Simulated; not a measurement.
# SeMn2Cl6, r2SCAN with spin-orbit coupling: a self-consistent calculation at fixed positions

Program: an electronic-structure code (development build), plane waves with its own PAW datasets. The cell is a known structure type with other elements put in, at an estimated volume. It was generated, and needn't be a real material.

## Input

Lengths are in Å, energies in eV and positions fractional. Keys for the starting density, mixing and convergence are left out.

```yaml
crystal:
  lattice:
    - [0.0, 4.755743, 4.755743]
    - [4.755743, 0.0, 4.755743]
    - [4.755743, 4.755743, 0.0]
  atoms:
    - { symbol: Se, position: [0.0, 0.0, 0.0] }
    - { symbol: Mn, position: [0.25, 0.25, 0.25] }
    - { symbol: Mn, position: [0.75, 0.75, 0.75] }
    - { symbol: Cl, position: [0.765, 0.235, 0.235] }
    - { symbol: Cl, position: [0.235, 0.765, 0.235] }
    - { symbol: Cl, position: [0.235, 0.765, 0.765] }
    - { symbol: Cl, position: [0.765, 0.235, 0.765] }
    - { symbol: Cl, position: [0.235, 0.235, 0.765] }
    - { symbol: Cl, position: [0.765, 0.765, 0.235] }
kpoints:
  mp_grid: { grid: [4, 4, 4], shift: [0.0, 0.0, 0.0] }
magnetization:
  noncollinear: true
  spin_orbit: true
scf:
  occupations: { method: fermi_dirac }
hamiltonian:
  pseudopotentials: { kind: paw_fr }
  xc: r2scan
basis:
  ecutwfc: 500
```

## Result

- Free energy: -19770.3160 eV per cell, -2196.7018 eV per atom (its zero depends on the PAW datasets)
- Energy extrapolated to zero smearing: -19769.9529 eV per cell
- Valence electrons: 88
- k-points at the start of the run: 8
- Spin: spinor wavefunctions, with every site's spin moment under 0.01 μB

Electrons near each atom are the smooth valence density's integral over a sphere (radii in Å: Se 1.40, Mn 1.40, Cl 1.28). The spheres may overlap, only waves up to 11 Å⁻¹ are summed, and the values aren't ionic charges.

| Atom | Electrons |
|---|---|
| Se 1 | 15.60 |
| Mn 2 | 13.62 |
| Mn 3 | 13.62 |
| Cl 4 | 6.27 |
| Cl 5 | 6.27 |
| Cl 6 | 6.27 |
| Cl 7 | 6.27 |
| Cl 8 | 6.27 |
| Cl 9 | 6.27 |

Long-wave Fourier components of the smooth valence density, as its integral over the cell times exp(-iG·r), in electrons:

| h k l | d, Å | Re | Im |
|---|---|---|---|
| 0 0 1 | 5.492 | 17.0 | 0.00 |
| 0 1 0 | 5.492 | 17.0 | 0.00 |
| 1 0 0 | 5.492 | 17.0 | 0.00 |
| 1 1 1 | 5.492 | 17.0 | 0.00 |
| 0 1 1 | 4.756 | -1.19 | 0.00 |
| 1 0 1 | 4.756 | -1.19 | 0.00 |
| 1 1 0 | 4.756 | -1.19 | 0.00 |
| 0 1 -1 | 3.363 | 25.5 | 0.00 |
| 1 0 -1 | 3.363 | 25.5 | 0.00 |
| 1 1 2 | 3.363 | 25.5 | 0.00 |
| 1 2 1 | 3.363 | 25.5 | 0.00 |
| 1 -1 0 | 3.363 | 25.5 | 0.00 |
| 2 1 1 | 3.363 | 25.5 | 0.00 |
| 0 1 2 | 2.868 | 9.75 | 0.00 |

A later search on this cell and these settings reached a state 1176 meV per atom lower, so the state above isn't the ground state.
